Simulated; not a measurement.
# CdTm, r2SCAN: a self-consistent calculation at fixed positions

Program: an electronic-structure code (development build), plane waves with its own PAW datasets. The cell is a slab in vacuum. It was generated, and needn't be a real material.

## Input

Lengths are in Å, energies in eV and positions fractional. Keys for the starting density, mixing and convergence are left out.

```yaml
crystal:
  lattice:
    - [5.249491, 0.0, 0.0]
    - [0.107352, 3.70638, 0.0]
    - [0.0, 0.0, 13.988555]
  atoms:
    - { symbol: Cd, position: [0.215737, 0.095692, 0.099631] }
    - { symbol: Tm, position: [0.719764, 0.409638, 0.07482] }
kpoints:
  mp_grid: { grid: [4, 5, 1], shift: [0.0, 0.5, 0.0] }
magnetization:
  spin_polarized: true
scf:
  occupations: { method: fermi_dirac }
hamiltonian:
  pseudopotentials: { kind: paw }
  xc: r2scan
basis:
  ecutwfc: 500
```

## Result

- Free energy: -21189.3036 eV per cell, -10594.6518 eV per atom (its zero depends on the PAW datasets)
- Energy extrapolated to zero smearing: -21189.2413 eV per cell
- Valence electrons: 43
- k-points at the start of the run: 11
- Spin: collinear
- Total spin moment of the cell: about 1.7 μB

Electrons near each atom are the smooth valence density's integral over a sphere (radii in Å: Cd 1.40, Tm 1.40). The spheres may overlap, only waves up to 11 Å⁻¹ are summed, and the values aren't ionic charges. The spin moments are the program's own, from other spheres that don't overlap.

| Atom | Electrons | Spin moment, μB |
|---|---|---|
| Cd 1 | 18.75 | 0.02 |
| Tm 2 | 20.75 | 1.35 |

Long-wave Fourier components of the smooth valence density, as its integral over the cell times exp(-iG·r), in electrons:

| h k l | d, Å | Re | Im |
|---|---|---|---|
| 0 0 1 | 13.989 | 35.8 | -21.7 |
| 0 0 2 | 6.994 | 18.1 | -34.5 |
| 1 0 0 | 5.247 | 0.03 | 2.21 |
| 1 0 1 | 4.913 | -1.45 | 2.85 |
| 1 0 -1 | 4.913 | 0.88 | 3.82 |
| 0 0 3 | 4.663 | -2.00 | -34.9 |
| 1 0 2 | 4.197 | -1.28 | 5.22 |
| 1 0 -2 | 4.197 | -0.64 | 6.14 |
| 0 1 0 | 3.706 | -2.00 | -17.9 |
| 0 1 1 | 3.583 | -11.9 | -15.8 |
| 0 1 -1 | 3.583 | 6.33 | -14.4 |
| 0 0 4 | 3.497 | -17.2 | -25.3 |
| 1 0 3 | 3.486 | 1.43 | 7.21 |
| 1 0 -3 | 3.486 | -4.37 | 6.82 |

A later search on this cell and these settings reached a state 1.3 meV per atom lower, so the state above isn't the ground state. An open f shell has many self-consistent states, and a run often ends in a higher one.
